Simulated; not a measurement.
# Br7Al3Cu2, LDA: a self-consistent calculation at fixed positions

Program: an electronic-structure code (development build), plane waves with its own PAW datasets. The system is an isolated atom, molecule or cluster in a periodic box.

## Input

Lengths are in Å, energies in eV and positions fractional. Keys for the starting density, mixing and convergence are left out.

```yaml
crystal:
  lattice:
    - [20.052849, 0.0, 0.0]
    - [0.0, 20.052849, 0.0]
    - [0.0, 0.0, 20.052849]
  atoms:
    - { symbol: Br, position: [0.5, 0.5, 0.5] }
    - { symbol: Al, position: [0.564405733, 0.56780573, 0.436177136] }
    - { symbol: Br, position: [0.628811467, 0.63561146, 0.5] }
    - { symbol: Br, position: [0.5, 0.63561146, 0.372354272] }
    - { symbol: Cu, position: [0.423677391, 0.56780573, 0.566353492] }
    - { symbol: Br, position: [0.628811467, 0.5, 0.372354272] }
    - { symbol: Br, position: [0.491483121, 0.64412834, 0.632706985] }
    - { symbol: Br, position: [0.347354781, 0.63561146, 0.5] }
    - { symbol: Br, position: [0.35587166, 0.491483121, 0.632706985] }
    - { symbol: Cu, position: [0.705134076, 0.56780573, 0.566353492] }
    - { symbol: Al, position: [0.423677391, 0.427077387, 0.696529849] }
    - { symbol: Al, position: [0.282949048, 0.56780573, 0.436177136] }
kpoints:
  mp_grid: { grid: [1, 1, 1], shift: [0.0, 0.0, 0.0] }
magnetization:
  spin_polarized: false
scf:
  occupations: { method: fermi_dirac, width: 0.029 }
  lower_state_search: "off"
hamiltonian:
  pseudopotentials: { kind: paw }
  xc: lda
total_charge: 1
basis:
  ecutwfc: 420
```

## Result

- Free energy: -33500.0927 eV per cell, -2791.6744 eV per atom (its zero depends on the PAW datasets)
- Energy extrapolated to zero smearing: -33500.0567 eV per cell
- Valence electrons: 95
- k-points at the start of the run: 1
- Spin: not polarised

Electrons near each atom are the smooth valence density's integral over a sphere (radii in Å: Br 1.40, Al 1.40, Cu 1.40). The spheres may overlap, only waves up to 11 Å⁻¹ are summed, and the values aren't ionic charges.

| Atom | Electrons |
|---|---|
| Br 1 | 6.15 |
| Al 2 | 2.64 |
| Br 3 | 6.09 |
| Br 4 | 6.09 |
| Cu 5 | 18.44 |
| Br 6 | 6.09 |
| Br 7 | 5.93 |
| Br 8 | 6.13 |
| Br 9 | 6.15 |
| Cu 10 | 17.91 |
| Al 11 | 1.79 |
| Al 12 | 1.78 |

Long-wave Fourier components of the smooth valence density, as its integral over the cell times exp(-iG·r), in electrons:

| h k l | d, Å | Re | Im |
|---|---|---|---|
| 0 0 1 | 20.053 | -79.4 | 15.7 |
| 0 1 0 | 20.053 | -79.7 | 37.1 |
| 1 0 0 | 20.053 | -65.8 | 5.04 |
| 0 1 1 | 14.180 | 62.2 | -46.5 |
| 0 1 -1 | 14.180 | 71.0 | -18.8 |
| 1 0 1 | 14.180 | 58.6 | -15.2 |
| 1 0 -1 | 14.180 | 49.2 | 4.02 |
| 1 1 0 | 14.180 | 51.1 | -30.8 |
| 1 -1 0 | 14.180 | 57.5 | 21.0 |
| 1 1 1 | 11.578 | -44.5 | 33.6 |
| 1 1 -1 | 11.578 | -40.0 | 21.2 |
| 1 -1 1 | 11.578 | -54.5 | -6.28 |
| 1 -1 -1 | 11.578 | -40.3 | -27.2 |
| 0 0 2 | 10.026 | 43.7 | -24.9 |

This state isn't known to be the ground state.
